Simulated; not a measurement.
# Cd6Ni18N6, a composed functional: a self-consistent calculation at fixed positions

Program: an electronic-structure code (development build), plane waves with its own PAW datasets. The cell is a slab in vacuum. It was generated, and needn't be a real material.

## Input

Lengths are in Å, energies in eV and positions fractional. Keys for the starting density, mixing and convergence are left out.

```yaml
crystal:
  lattice:
    - [3.871524, 0.0, 0.0]
    - [0.007735, -3.841094, 0.0]
    - [0.0, 0.0, 32.751397]
  atoms:
    - { symbol: Cd, position: [0.011774, 0.985111, 0.088423] }
    - { symbol: Cd, position: [0.002426, 0.986165, 0.206216] }
    - { symbol: Cd, position: [0.01771, 0.97907, 0.323166] }
    - { symbol: Cd, position: [0.019003, 0.987147, 0.440224] }
    - { symbol: Cd, position: [0.025106, 0.960495, 0.560119] }
    - { symbol: Cd, position: [0.02774, 0.958974, 0.676571] }
    - { symbol: Ni, position: [0.519112, 0.47857, 0.088079] }
    - { symbol: Ni, position: [0.488425, 0.481729, 0.205765] }
    - { symbol: Ni, position: [0.506332, 0.476461, 0.324836] }
    - { symbol: Ni, position: [0.524257, 0.482905, 0.442254] }
    - { symbol: Ni, position: [0.541409, 0.46813, 0.558732] }
    - { symbol: Ni, position: [0.535814, 0.45081, 0.678123] }
    - { symbol: Ni, position: [0.508674, 0.006095, 0.030231] }
    - { symbol: Ni, position: [0.508931, 0.979802, 0.147489] }
    - { symbol: Ni, position: [0.506235, 0.97932, 0.263943] }
    - { symbol: Ni, position: [0.528095, 0.983695, 0.382793] }
    - { symbol: Ni, position: [0.530458, 0.972845, 0.500074] }
    - { symbol: Ni, position: [0.524715, 0.973074, 0.616186] }
    - { symbol: Ni, position: [0.998529, 0.508923, 0.02901] }
    - { symbol: Ni, position: [0.011747, 0.491661, 0.149164] }
    - { symbol: Ni, position: [0.02456, 0.477068, 0.263512] }
    - { symbol: Ni, position: [0.024491, 0.477166, 0.380902] }
    - { symbol: Ni, position: [0.00984, 0.454499, 0.503463] }
    - { symbol: Ni, position: [0.036392, 0.460974, 0.620004] }
    - { symbol: "N", position: [0.493483, 0.490441, 0.028417] }
    - { symbol: "N", position: [0.512471, 0.491632, 0.149717] }
    - { symbol: "N", position: [0.513012, 0.500588, 0.266755] }
    - { symbol: "N", position: [0.505109, 0.482154, 0.383746] }
    - { symbol: "N", position: [0.523578, 0.484658, 0.501529] }
    - { symbol: "N", position: [0.511751, 0.463875, 0.620273] }
kpoints:
  mp_grid: { grid: [5, 5, 1], shift: [0.0, 0.0, 0.0] }
magnetization:
  spin_polarized: false
scf:
  occupations: { method: fermi_dirac }
  lower_state_search: "off"
hamiltonian:
  pseudopotentials: { kind: paw }
  xc:
    exchange: { pbe: { weight: 1.0, kappa: 1.288, mu: 0.2386 } }
    correlation: pbe
basis:
  ecutwfc: 420
```

## Result

- Free energy: -157308.1310 eV per cell, -5243.6044 eV per atom (its zero depends on the PAW datasets)
- Energy extrapolated to zero smearing: -157307.7609 eV per cell
- Valence electrons: 474
- k-points at the start of the run: 13
- Spin: not polarised

Electrons near each atom are the smooth valence density's integral over a sphere (radii in Å: Cd 1.40, Ni 1.38, N 1.02). The spheres may overlap, only waves up to 11 Å⁻¹ are summed, and the values aren't ionic charges.

| Atom | Electrons |
|---|---|
| Cd 1 | 18.97 |
| Cd 2 | 19.04 |
| Cd 3 | 18.99 |
| Cd 4 | 18.96 |
| Cd 5 | 19.01 |
| Cd 6 | 18.85 |
| Ni 7 | 17.95 |
| Ni 8 | 18.20 |
| Ni 9 | 18.14 |
| Ni 10 | 18.07 |
| Ni 11 | 18.10 |
| Ni 12 | 17.63 |
| Ni 13 | 17.91 |
| Ni 14 | 18.13 |
| Ni 15 | 18.15 |
| Ni 16 | 18.13 |
| Ni 17 | 18.14 |
| Ni 18 | 18.11 |
| Ni 19 | 17.82 |
| Ni 20 | 18.08 |
| Ni 21 | 18.09 |
| Ni 22 | 18.11 |
| Ni 23 | 18.08 |
| Ni 24 | 18.11 |
| N 25 | 4.91 |
| N 26 | 5.06 |
| N 27 | 5.04 |
| N 28 | 5.05 |
| N 29 | 5.06 |
| N 30 | 5.03 |

Long-wave Fourier components of the smooth valence density, as its integral over the cell times exp(-iG·r), in electrons:

| h k l | d, Å | Re | Im |
|---|---|---|---|
| 0 0 1 | 32.751 | -102 | -137 |
| 0 0 2 | 16.376 | 28.3 | -100 |
| 0 0 3 | 10.917 | 24.9 | -7.30 |
| 0 0 4 | 8.188 | -23.8 | -15.8 |
| 0 0 5 | 6.550 | 0.49 | -43.5 |
| 0 0 6 | 5.459 | 22.4 | -21.8 |
| 0 0 7 | 4.679 | -7.95 | -1.24 |
| 0 0 8 | 4.094 | -0.26 | -34.9 |
| 1 0 0 | 3.872 | -19.9 | 2.33 |
| 1 0 1 | 3.845 | -0.27 | 4.57 |
| 1 0 -1 | 3.845 | 6.28 | -10.1 |
| 0 1 0 | 3.841 | -19.5 | -5.66 |
| 0 1 1 | 3.815 | 2.86 | 10.6 |
| 0 1 -1 | 3.815 | 1.58 | -2.23 |

This state isn't known to be the ground state.
